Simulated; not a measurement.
# Mo6Si2, r2SCAN: a self-consistent calculation at fixed positions

Program: an electronic-structure code (development build), plane waves with its own PAW datasets. The cell is strained, with displaced atoms. It was generated, and needn't be a real material.

## Input

Lengths are in Å, energies in eV and positions fractional. Keys for the starting density, mixing and convergence are left out.

```yaml
crystal:
  lattice:
    - [4.956054, -0.004714, 0.000435]
    - [-0.004714, 4.969894, 0.000752]
    - [0.000435, 0.000752, 4.948516]
  atoms:
    - { symbol: Mo, position: [0.245443, 0.038897, 0.459612] }
    - { symbol: Mo, position: [0.465546, 0.71893, 0.992353] }
    - { symbol: Mo, position: [0.77596, 0.011739, 0.498128] }
    - { symbol: Mo, position: [0.514683, 0.229954, 0.042719] }
    - { symbol: Mo, position: [0.055387, 0.493086, 0.73909] }
    - { symbol: Mo, position: [0.009944, 0.504071, 0.246295] }
    - { symbol: Si, position: [0.958782, 0.008201, 0.022372] }
    - { symbol: Si, position: [0.493866, 0.488541, 0.531944] }
kpoints:
  mp_grid: { grid: [4, 4, 4], shift: [0.5, 0.5, 0.5] }
magnetization:
  spin_polarized: false
scf:
  occupations: { method: cold, width: 0.0309 }
  lower_state_search: "off"
hamiltonian:
  pseudopotentials: { kind: paw }
  xc: r2scan
basis:
  ecutwfc: 500
```

## Result

- Free energy: -31083.9016 eV per cell, -3885.4877 eV per atom (its zero depends on the PAW datasets)
- Energy extrapolated to zero smearing: -31083.9016 eV per cell
- Valence electrons: 92
- k-points at the start of the run: 32
- Spin: not polarised

Electrons near each atom are the smooth valence density's integral over a sphere (radii in Å: Mo 1.40, Si 1.40). The spheres may overlap, only waves up to 11 Å⁻¹ are summed, and the values aren't ionic charges.

| Atom | Electrons |
|---|---|
| Mo 1 | 13.05 |
| Mo 2 | 12.90 |
| Mo 3 | 12.96 |
| Mo 4 | 12.99 |
| Mo 5 | 13.01 |
| Mo 6 | 12.94 |
| Si 7 | 3.77 |
| Si 8 | 3.77 |

Long-wave Fourier components of the smooth valence density, as its integral over the cell times exp(-iG·r), in electrons:

| h k l | d, Å | Re | Im |
|---|---|---|---|
| 0 1 0 | 4.970 | -1.11 | -4.18 |
| 1 0 0 | 4.956 | 1.66 | -5.45 |
| 0 0 1 | 4.949 | -0.53 | -5.21 |
| 1 -1 0 | 3.513 | -13.1 | 4.78 |
| 0 1 1 | 3.507 | -17.2 | -0.20 |
| 0 1 -1 | 3.506 | -11.8 | 6.31 |
| 1 1 0 | 3.506 | -10.8 | 4.77 |
| 1 0 1 | 3.502 | -15.6 | 0.17 |
| 1 0 -1 | 3.502 | -17.1 | -1.39 |
| 1 -1 -1 | 2.865 | 2.41 | -0.47 |
| 1 -1 1 | 2.864 | -10.5 | 0.63 |
| 1 1 1 | 2.861 | 1.82 | 1.10 |
| 1 1 -1 | 2.860 | 3.80 | -0.85 |
| 0 2 0 | 2.485 | 13.2 | -7.53 |

This state isn't known to be the ground state.
